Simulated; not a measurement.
# S7Sc2Li2, PBE: a self-consistent calculation at fixed positions

Program: an electronic-structure code (development build), plane waves with its own PAW datasets. The cell is a crystal's, with a point defect. It was generated, and needn't be a real material.

## Input

Lengths are in Å, energies in eV and positions fractional. Keys for the starting density, mixing and convergence are left out.

```yaml
crystal:
  lattice:
    - [-0.056522, 5.860418, -0.00071]
    - [5.719374, -0.056522, 0.079748]
    - [2.750766, 2.902666, -5.702121]
  atoms:
    - { symbol: S, position: [0.08865, 0.334631, 0.927559] }
    - { symbol: S, position: [0.828102, 0.990133, 0.418556] }
    - { symbol: S, position: [0.265384, 0.557139, 0.407913] }
    - { symbol: S, position: [0.893666, 0.641925, 0.093084] }
    - { symbol: S, position: [0.150097, 0.055708, 0.584605] }
    - { symbol: S, position: [0.564021, 0.196613, 0.104377] }
    - { symbol: S, position: [0.766875, 0.349383, 0.596366] }
    - { symbol: Sc, position: [0.901091, 0.625304, 0.74289] }
    - { symbol: Sc, position: [0.100877, 0.376802, 0.237606] }
    - { symbol: Li, position: [0.363788, 0.115252, 0.758713] }
    - { symbol: Li, position: [0.637393, 0.864564, 0.268677] }
kpoints:
  mp_grid: { grid: [4, 4, 3], shift: [0.5, 0.0, 0.5] }
magnetization:
  spin_polarized: false
scf:
  occupations: { method: fermi_dirac, width: 0.0272 }
  lower_state_search: "off"
hamiltonian:
  pseudopotentials: { kind: paw }
  xc: pbe
total_charge: -2
basis:
  ecutwfc: 420
```

## Result

- Free energy: -10984.3661 eV per cell, -998.5787 eV per atom (its zero depends on the PAW datasets)
- Energy extrapolated to zero smearing: -10984.3572 eV per cell
- Valence electrons: 72
- k-points at the start of the run: 24
- Spin: not polarised

Electrons near each atom are the smooth valence density's integral over a sphere (radii in Å: S 1.32, Sc 1.40, Li 1.40). The spheres may overlap, only waves up to 11 Å⁻¹ are summed, and the values aren't ionic charges.

| Atom | Electrons |
|---|---|
| S 1 | 5.63 |
| S 2 | 5.57 |
| S 3 | 5.50 |
| S 4 | 5.63 |
| S 5 | 5.46 |
| S 6 | 5.36 |
| S 7 | 5.50 |
| Sc 8 | 10.15 |
| Sc 9 | 10.72 |
| Li 10 | 3.27 |
| Li 11 | 3.98 |

Long-wave Fourier components of the smooth valence density, as its integral over the cell times exp(-iG·r), in electrons:

| h k l | d, Å | Re | Im |
|---|---|---|---|
| 0 0 1 | 5.740 | -4.16 | -3.46 |
| 1 0 0 | 5.219 | 19.5 | 2.52 |
| 1 0 1 | 5.219 | -4.83 | 3.63 |
| 0 1 0 | 5.176 | -10.9 | -7.93 |
| 0 1 1 | 5.061 | -9.28 | -1.67 |
| 1 -1 0 | 4.133 | -3.99 | 0.05 |
| 1 1 1 | 4.053 | -3.87 | 2.40 |
| 1 -1 1 | 3.386 | 15.7 | -2.79 |
| 1 1 0 | 3.342 | -17.5 | 3.08 |
| 1 -1 -1 | 3.322 | -20.3 | -3.73 |
| 1 1 2 | 3.280 | 12.1 | 1.60 |
| 0 1 -1 | 3.222 | -0.26 | -2.20 |
| 1 0 -1 | 3.204 | 2.99 | -2.00 |
| 1 0 2 | 3.204 | -0.33 | 0.24 |

This state isn't known to be the ground state.
